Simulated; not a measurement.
# CdAg2, a composed functional: a self-consistent calculation at fixed positions

Program: an electronic-structure code (development build), plane waves with its own PAW datasets. The cell is a known structure type with other elements put in, then strained and with its atoms displaced. It was generated, and needn't be a real material.

## Input

Lengths are in Å, energies in eV and positions fractional. Keys for the starting density, mixing and convergence are left out.

```yaml
crystal:
  lattice:
    - [0.024911, 3.643576, 0.040517]
    - [3.62172, 0.024911, -0.030214]
    - [1.877066, 1.762162, -6.434138]
  atoms:
    - { symbol: Cd, position: [0.049343, 0.029906, 0.014321] }
    - { symbol: Ag, position: [0.358773, 0.328813, 0.258318] }
    - { symbol: Ag, position: [0.563252, 0.675349, 0.76845] }
kpoints:
  mp_grid: { grid: [3, 3, 2], shift: [0, 0, 0] }
magnetization:
  spin_polarized: false
scf:
  occupations: { method: cold, width: 0.0244 }
hamiltonian:
  pseudopotentials: { kind: paw }
  xc:
    exchange: pbe
    correlation: pbe
    exx: { coeff: 0.161, omega: 0.274 }
basis:
  ecutwfc: 420
```

## Result

The hybrid ran on the mesh above. Its free energy and density were then corrected to a 5×5×3 mesh, by adding the change that a PBE run showed between the two meshes.

- Free energy: -23440.7896 eV per cell, -7813.5965 eV per atom (its zero depends on the PAW datasets)
- Valence electrons: 58
- k-points at the start of the run: 10
- Spin: not polarised

Electrons near each atom are the smooth valence density's integral over a sphere (radii in Å: Cd 1.40, Ag 1.40). The spheres may overlap, only waves up to 11 Å⁻¹ are summed, and the values aren't ionic charges.

| Atom | Electrons |
|---|---|
| Cd 1 | 18.66 |
| Ag 2 | 17.89 |
| Ag 3 | 17.88 |

Long-wave Fourier components of the smooth valence density, as its integral over the cell times exp(-iG·r), in electrons:

| h k l | d, Å | Re | Im |
|---|---|---|---|
| 0 0 1 | 6.437 | 19.1 | -1.72 |
| 1 0 0 | 3.526 | -7.67 | -10.0 |
| 0 1 1 | 3.501 | -10.9 | -1.62 |
| 1 0 1 | 3.485 | -3.62 | -8.55 |
| 0 1 0 | 3.471 | 1.53 | -2.59 |
| 0 0 2 | 3.219 | -12.3 | 1.92 |
| 1 0 -1 | 2.808 | 25.4 | 1.63 |
| 0 1 2 | 2.791 | 21.3 | -6.32 |
| 1 0 2 | 2.747 | 28.9 | -4.55 |
| 0 1 -1 | 2.745 | 33.0 | 0.23 |
| 1 1 1 | 2.586 | 31.7 | -3.41 |
| 1 -1 0 | 2.550 | 31.1 | 3.65 |
| 1 1 0 | 2.403 | 6.67 | -6.16 |
| 1 1 2 | 2.397 | 13.4 | -6.76 |

This state isn't known to be the ground state.
